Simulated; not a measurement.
# KClO3, a composed functional: a self-consistent calculation at fixed positions

Program: an electronic-structure code (development build), plane waves with its own PAW datasets. The cell is a known structure type with other elements put in, at an estimated volume, with no exact symmetry. It was generated, and needn't be a real material.

## Input

Lengths are in Å, energies in eV and positions fractional. Keys for the starting density, mixing and convergence are left out.

```yaml
crystal:
  lattice:
    - [4.4608378, 0.04597409, 0.08341168]
    - [0.35703667, 4.31096385, 0.09392053]
    - [0.39719617, 0.37202075, 4.44787732]
  atoms:
    - { symbol: K, position: [0.011983, 0.000951, 0.986884] }
    - { symbol: Cl, position: [0.4924, 0.497584, 0.513105] }
    - { symbol: O, position: [0.589132, 0.578058, 0.129148] }
    - { symbol: O, position: [0.1179, 0.59276, 0.597028] }
    - { symbol: O, position: [0.59411, 0.114176, 0.540086] }
kpoints:
  mp_grid: { grid: [4, 4, 4], shift: [0.0, 0.0, 0.5] }
magnetization:
  spin_polarized: false
scf:
  occupations: { method: fermi_dirac }
  lower_state_search: "off"
hamiltonian:
  pseudopotentials: { kind: paw }
  xc: { exchange: { pbe: 0.17, b88: 0.83 }, correlation: pbe }
basis:
  ecutwfc: 420
```

## Result

- Free energy: -4323.9065 eV per cell, -864.7813 eV per atom (its zero depends on the PAW datasets)
- Energy extrapolated to zero smearing: -4323.9065 eV per cell
- Valence electrons: 34
- k-points at the start of the run: 32
- Spin: not polarised

Electrons near each atom are the smooth valence density's integral over a sphere (radii in Å: K 1.40, Cl 1.28, O 0.95). The spheres may overlap, only waves up to 11 Å⁻¹ are summed, and the values aren't ionic charges.

| Atom | Electrons |
|---|---|
| K 1 | 7.84 |
| Cl 2 | 6.98 |
| O 3 | 5.53 |
| O 4 | 5.57 |
| O 5 | 5.58 |

Long-wave Fourier components of the smooth valence density, as the integral over the cell of the density times exp(-iG·r), in electrons:

| h k l | d, Å | Re | Im |
|---|---|---|---|
| 0 0 1 | 4.431 | -3.83 | 1.43 |
| 1 0 0 | 4.421 | -3.05 | 1.49 |
| 0 1 0 | 4.285 | -3.08 | 1.82 |
| 1 0 1 | 3.297 | 10.2 | 5.54 |
| 0 1 1 | 3.252 | 6.75 | 4.17 |
| 1 1 0 | 3.212 | 8.78 | 4.63 |
| 1 0 -1 | 2.986 | 3.46 | -2.36 |
| 1 -1 0 | 2.958 | 3.61 | -0.39 |
| 0 1 -1 | 2.934 | 4.24 | 0.56 |
| 1 1 1 | 2.806 | -0.69 | -11.9 |
| 1 -1 -1 | 2.466 | 11.5 | 4.73 |
| 1 -1 1 | 2.455 | 10.6 | -5.76 |
| 1 1 -1 | 2.434 | 10.1 | -7.51 |
| 0 0 2 | 2.216 | 9.06 | -8.02 |

This state isn't known to be the ground state.
